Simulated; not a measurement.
# Se4Cm2, r2SCAN +U: a self-consistent calculation at fixed positions

Program: an electronic-structure code (development build), plane waves with its own PAW datasets. The cell is a known structure type with other elements put in, then strained and with its atoms displaced. It was generated, and needn't be a real material.

## Input

Lengths are in Å, energies in eV and positions fractional. Keys for the starting density, mixing and convergence are left out.

```yaml
crystal:
  lattice:
    - [4.007604, 0.005874, -0.014855]
    - [0.005874, 4.030859, -0.000617]
    - [-0.030307, -0.001259, 8.200857]
  atoms:
    - { symbol: Se, position: [0.994039, 0.982468, 0.020362] }
    - { symbol: Se, position: [0.508921, 0.483169, 0.98651] }
    - { symbol: Se, position: [0.471579, 0.015241, 0.629904] }
    - { symbol: Se, position: [0.989983, 0.506313, 0.368607] }
    - { symbol: Cm, position: [0.523467, 0.006277, 0.285743] }
    - { symbol: Cm, position: [0.990873, 0.503157, 0.746615] }
kpoints:
  mp_grid: { grid: [5, 5, 3], shift: [0.5, 0.0, 0.0] }
magnetization:
  spin_polarized: false
scf:
  occupations: { method: gaussian, width: 0.1415 }
hamiltonian:
  pseudopotentials: { kind: paw }
  xc: r2scan
  hubbard:
    projectors: all-electron-ortho-atomic
    sites: [{ species: Cm, l: f, u_eff: 5.67 }]
basis:
  ecutwfc: 500
```

## Result

- Free energy: -54306.1345 eV per cell, -9051.0224 eV per atom (its zero depends on the PAW datasets)
- Energy extrapolated to zero smearing: -54306.1184 eV per cell
- Valence electrons: 100
- k-points at the start of the run: 38
- Spin: not polarised

Electrons near each atom are the smooth valence density's integral over a sphere (radii in Å: Se 1.40, Cm 1.40). The spheres may overlap, only waves up to 11 Å⁻¹ are summed, and the values aren't ionic charges.

| Atom | Electrons |
|---|---|
| Se 1 | 14.99 |
| Se 2 | 15.02 |
| Se 3 | 15.14 |
| Se 4 | 15.15 |
| Cm 5 | 15.60 |
| Cm 6 | 15.60 |

Eigenvalues of the Hubbard occupation matrices (for one spin):

- Cm 5 5f: 0.01 0.01 0.01 0.89 0.95 0.98 0.98
- Cm 6 5f: 0.01 0.01 0.01 0.94 0.96 0.96 0.97

Long-wave Fourier components of the smooth valence density, as its integral over the cell times exp(-iG·r), in electrons:

| h k l | d, Å | Re | Im |
|---|---|---|---|
| 0 0 1 | 8.201 | 5.32 | -0.33 |
| 0 0 2 | 4.100 | -0.76 | 3.83 |
| 0 1 0 | 4.031 | -0.08 | -0.91 |
| 1 0 0 | 4.008 | 0.30 | 2.24 |
| 0 1 -1 | 3.618 | -3.25 | 7.98 |
| 0 1 1 | 3.617 | -1.64 | -6.76 |
| 1 0 -1 | 3.611 | -0.93 | -0.53 |
| 1 0 1 | 3.590 | 5.33 | 3.87 |
| 1 0 -2 | 2.877 | 1.75 | -13.0 |
| 0 1 -2 | 2.875 | 1.74 | 21.4 |
| 0 1 2 | 2.874 | 0.11 | -21.0 |
| 1 0 2 | 2.856 | -4.49 | 11.5 |
| 1 1 0 | 2.846 | -18.3 | 2.32 |
| 1 -1 0 | 2.838 | -18.0 | -6.11 |

This state isn't known to be the ground state.
